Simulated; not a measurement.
# V2F4, PBEsol +U: a self-consistent calculation at fixed positions

Program: an electronic-structure code (development build), plane waves with its own PAW datasets. The cell is a known structure type with other elements put in, at an estimated volume. It was generated, and needn't be a real material.

## Input

Lengths are in Å, energies in eV and positions fractional. Keys for the starting density, mixing and convergence are left out.

```yaml
crystal:
  lattice:
    - [4.85986396, 0.0, 0.0]
    - [0.0, 4.85986396, 0.0]
    - [0.0, 0.0, 3.19463973]
  atoms:
    - { symbol: V, position: [0.0, 0.0, 0.0], spin: 0.0 }
    - { symbol: V, position: [0.5, 0.5, 0.5], spin: -3.0 }
    - { symbol: F, position: [0.304, 0.304, 0.0] }
    - { symbol: F, position: [0.696, 0.696, 0.0] }
    - { symbol: F, position: [0.804, 0.196, 0.5] }
    - { symbol: F, position: [0.196, 0.804, 0.5] }
kpoints:
  mp_grid: { grid: [4, 4, 6], shift: [0.0, 0.0, 0.0] }
magnetization:
  spin_polarized: true
scf:
  occupations: { method: fermi_dirac, width: 0.0463 }
hamiltonian:
  pseudopotentials: { kind: paw }
  xc: pbesol
  hubbard:
    projectors: all-electron-ortho-atomic
    sites: [{ species: V, l: d, u_eff: 4.33 }]
basis:
  ecutwfc: 420
```

## Result

- Free energy: -8973.1704 eV per cell, -1495.5284 eV per atom (its zero depends on the PAW datasets)
- Valence electrons: 54
- Spin: collinear
- Total spin moment of the cell: about -6.0 μB

Electrons near each atom are the smooth valence density's integral over a sphere (radii in Å: V 1.40, F 0.96). The spheres may overlap, only waves up to 11 Å⁻¹ are summed, and the values aren't ionic charges. The spin moments are the program's own, from other spheres that don't overlap.

| Atom | Electrons | Spin moment, μB |
|---|---|---|
| V 1 | 12.21 | -2.27 |
| V 2 | 12.21 | -2.27 |
| F 3 | 6.75 | -0.01 |
| F 4 | 6.75 | -0.01 |
| F 5 | 6.75 | -0.01 |
| F 6 | 6.75 | -0.01 |

Long-wave Fourier components of the smooth valence density, as its integral over the cell times exp(-iG·r), in electrons:

| h k l | d, Å | Re | Im |
|---|---|---|---|
| 1 1 0 | 3.436 | 20.6 | 0.00 |
| 1 -1 0 | 3.436 | 20.6 | 0.00 |
| 0 1 1 | 2.670 | 8.58 | 0.00 |
| 0 1 -1 | 2.670 | 8.58 | 0.00 |
| 1 0 1 | 2.670 | 8.58 | 0.00 |
| 1 0 -1 | 2.670 | 8.58 | 0.00 |
| 0 2 0 | 2.430 | -0.58 | 0.00 |
| 2 0 0 | 2.430 | -0.58 | 0.00 |
| 1 1 1 | 2.340 | -16.5 | 0.00 |
| 1 1 -1 | 2.340 | -16.5 | 0.00 |
| 1 -1 1 | 2.340 | 16.5 | 0.00 |
| 1 -1 -1 | 2.340 | 16.5 | 0.00 |
| 1 2 0 | 2.173 | 10.3 | 0.00 |
| 1 -2 0 | 2.173 | -10.3 | 0.00 |

This state isn't known to be the ground state.
